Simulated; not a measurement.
# Ti2O2Si2, B3LYP: a self-consistent calculation at fixed positions

Program: an electronic-structure code (development build), plane waves with its own PAW datasets. The cell is a known structure type with other elements put in, at an estimated volume. It was generated, and needn't be a real material.

## Input

Lengths are in Å, energies in eV and positions fractional. Keys for the starting density, mixing and convergence are left out.

```yaml
crystal:
  lattice:
    - [3.417958, 0.0, 0.0]
    - [0.0, 3.417958, 0.0]
    - [0.0, 0.0, 7.700116]
  atoms:
    - { symbol: Ti, position: [0.0, 0.5, 0.27], spin: 1.0 }
    - { symbol: Ti, position: [0.5, 0.0, 0.73], spin: 1.0 }
    - { symbol: O, position: [0.0, 0.5, 0.625] }
    - { symbol: O, position: [0.5, 0.0, 0.375] }
    - { symbol: Si, position: [0.0, 0.0, 0.0] }
    - { symbol: Si, position: [0.5, 0.5, 0.0] }
kpoints:
  mp_grid: { grid: [3, 3, 1], shift: [0, 0, 0] }
magnetization:
  spin_polarized: true
scf:
  occupations: { method: gaussian, width: 0.0162 }
hamiltonian:
  pseudopotentials: { kind: paw }
  xc: b3lyp
basis:
  ecutwfc: 420
```

## Result

The hybrid ran on the mesh above. Its free energy and density were then corrected to a 5×5×3 mesh, by adding the change that a BLYP run showed between the two meshes.

- Free energy: -7428.6542 eV per cell, -1238.1090 eV per atom (its zero depends on the PAW datasets)
- Valence electrons: 44
- k-points at the start of the run: 3
- Spin: collinear, with every site's spin moment under 0.01 μB

Electrons near each atom are the smooth valence density's integral over a sphere (radii in Å: Ti 1.40, O 0.95, Si 1.40). The spheres may overlap, only waves up to 11 Å⁻¹ are summed, and the values aren't ionic charges.

| Atom | Electrons |
|---|---|
| Ti 1 | 10.44 |
| Ti 2 | 10.44 |
| O 3 | 5.47 |
| O 4 | 5.47 |
| Si 5 | 3.77 |
| Si 6 | 3.77 |

Long-wave Fourier components of the smooth valence density, as its integral over the cell times exp(-iG·r), in electrons:

| h k l | d, Å | Re | Im |
|---|---|---|---|
| 0 0 1 | 7.700 | -4.30 | 0.00 |
| 0 0 2 | 3.850 | -12.6 | 0.00 |
| 0 1 1 | 3.124 | 0.00 | 8.12 |
| 0 1 -1 | 3.124 | 0.00 | -8.12 |
| 1 0 1 | 3.124 | 0.00 | -8.12 |
| 1 0 -1 | 3.124 | 0.00 | 8.12 |
| 0 0 3 | 2.567 | 11.0 | 0.00 |
| 0 1 2 | 2.556 | 0.00 | 5.08 |
| 0 1 -2 | 2.556 | 0.00 | -5.08 |
| 1 0 2 | 2.556 | 0.00 | -5.08 |
| 1 0 -2 | 2.556 | 0.00 | 5.08 |
| 1 1 0 | 2.417 | -18.4 | 0.00 |
| 1 -1 0 | 2.417 | -18.4 | 0.00 |
| 1 1 1 | 2.306 | 7.10 | 0.00 |

This state isn't known to be the ground state. A hybrid can settle in a wrong state on a partly filled d or f shell, so these values are doubtful.
